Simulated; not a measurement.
# CH3F, B3LYP: a self-consistent calculation at fixed positions

Program: an electronic-structure code (development build), plane waves with its own PAW datasets. The system is an isolated atom, molecule or cluster in a periodic box.

## Input

Lengths are in Å, energies in eV and positions fractional. Keys for the starting density, mixing and convergence are left out.

```yaml
crystal:
  lattice:
    - [11.898276, 0.0, 0.0]
    - [0.0, 11.558076, 0.0]
    - [0.0, 0.0, 11.60848]
  atoms:
    - { symbol: C, position: [0.492786986, 0.50703699, 0.485314113] }
    - { symbol: H, position: [0.420881947, 0.494099086, 0.568611053] }
    - { symbol: F, position: [0.579118053, 0.539530881, 0.526366534] }
    - { symbol: H, position: [0.432890628, 0.566729822, 0.443640929] }
    - { symbol: H, position: [0.496124148, 0.433270178, 0.431388947] }
kpoints:
  mp_grid: { grid: [1, 1, 1], shift: [0, 0, 0] }
magnetization:
  spin_polarized: false
scf:
  occupations: { method: fermi_dirac }
hamiltonian:
  pseudopotentials: { kind: paw }
  xc: b3lyp
basis:
  ecutwfc: 420
```

## Result

- Free energy: -1109.7140 eV per cell, -221.9428 eV per atom (its zero depends on the PAW datasets)
- Valence electrons: 14
- k-points at the start of the run: 1
- Spin: not polarised

Electrons near each atom are the smooth valence density's integral over a sphere (radii in Å: C 1.06, H 0.66, F 0.96). The spheres may overlap, only waves up to 11 Å⁻¹ are summed, and the values aren't ionic charges.

| Atom | Electrons |
|---|---|
| C 1 | 5.55 |
| H 2 | 0.71 |
| F 3 | 7.07 |
| H 4 | 0.88 |
| H 5 | 0.94 |

Long-wave Fourier components of the smooth valence density, as its integral over the cell times exp(-iG·r), in electrons:

| h k l | d, Å | Re | Im |
|---|---|---|---|
| 1 0 0 | 11.898 | -12.6 | 2.27 |
| 0 0 1 | 11.608 | -13.3 | 0.51 |
| 0 1 0 | 11.558 | -13.2 | 1.84 |
| 1 0 1 | 8.309 | 11.4 | -2.60 |
| 1 0 -1 | 8.309 | 12.4 | -1.92 |
| 1 1 0 | 8.290 | 11.2 | -3.74 |
| 1 -1 0 | 8.290 | 12.6 | -0.60 |
| 0 1 1 | 8.191 | 12.3 | -2.31 |
| 0 1 -1 | 8.191 | 12.8 | -1.26 |
| 1 1 1 | 6.747 | -9.92 | 3.86 |
| 1 1 -1 | 6.747 | -11.3 | 3.51 |
| 1 -1 1 | 6.747 | -11.7 | 1.18 |
| 1 -1 -1 | 6.747 | -12.2 | 0.08 |
| 2 0 0 | 5.949 | 8.92 | -3.73 |

This state isn't known to be the ground state.
